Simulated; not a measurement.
# Be2Li2P2, PBE: a self-consistent calculation at fixed positions

Program: an electronic-structure code (development build), plane waves with its own PAW datasets. The cell is strained, with displaced atoms. It was generated, and needn't be a real material. It carries a charge of +1 e.

## Input

Lengths are in Å, energies in eV and positions fractional. Keys for the starting density, mixing and convergence are left out.

```yaml
crystal:
  lattice:
    - [3.889304, -0.009504, -0.011607]
    - [-0.009504, 3.614565, 0.006479]
    - [-0.019357, 0.010804, 6.045954]
  atoms:
    - { symbol: Be, position: [0.029091, 0.97417, 0.010355] }
    - { symbol: Be, position: [0.502139, 0.520472, 0.015831] }
    - { symbol: Li, position: [0.506597, 0.951055, 0.659584] }
    - { symbol: Li, position: [0.124252, 0.420743, 0.4054] }
    - { symbol: P, position: [0.479388, 0.040923, 0.213365] }
    - { symbol: P, position: [0.905625, 0.564591, 0.763552] }
kpoints:
  mp_grid: { grid: [5, 5, 3], shift: [0.0, 0.0, 0.5] }
magnetization:
  spin_polarized: false
scf:
  occupations: { method: gaussian, width: 0.0746 }
  lower_state_search: "off"
hamiltonian:
  pseudopotentials: { kind: paw }
  xc: pbe
total_charge: 1
basis:
  ecutwfc: 420
```

## Result

- Free energy: -2113.2259 eV per cell, -352.2043 eV per atom (its zero depends on the PAW datasets)
- Energy extrapolated to zero smearing: -2113.2237 eV per cell
- Valence electrons: 19
- k-points at the start of the run: 38
- Spin: not polarised

Electrons near each atom are the smooth valence density's integral over a sphere (radii in Å: Be 1.31, Li 1.40, P 1.39). The spheres may overlap, only waves up to 11 Å⁻¹ are summed, and the values aren't ionic charges.

| Atom | Electrons |
|---|---|
| Be 1 | 1.86 |
| Be 2 | 2.00 |
| Li 3 | 2.80 |
| Li 4 | 2.75 |
| P 5 | 4.55 |
| P 6 | 4.41 |

Long-wave Fourier components of the smooth valence density, as the integral over the cell of the density times exp(-iG·r), in electrons:

| h k l | d, Å | Re | Im |
|---|---|---|---|
| 0 0 1 | 6.046 | 0.66 | 0.55 |
| 1 0 0 | 3.889 | -1.14 | -0.36 |
| 0 1 0 | 3.615 | 0.29 | 0.27 |
| 1 0 -1 | 3.280 | 1.87 | -0.52 |
| 1 0 1 | 3.262 | -2.85 | 2.46 |
| 0 1 1 | 3.107 | -1.59 | -0.53 |
| 0 1 -1 | 3.098 | 2.95 | 1.69 |
| 0 0 2 | 3.023 | -2.40 | -0.66 |
| 1 -1 0 | 2.654 | -3.28 | 0.48 |
| 1 1 0 | 2.641 | -5.20 | -0.12 |
| 1 -1 -1 | 2.437 | 0.61 | -1.15 |
| 1 -1 1 | 2.424 | 2.23 | -2.62 |
| 1 1 -1 | 2.422 | 1.46 | 0.31 |
| 1 1 1 | 2.419 | 3.23 | -0.65 |

This state isn't known to be the ground state.
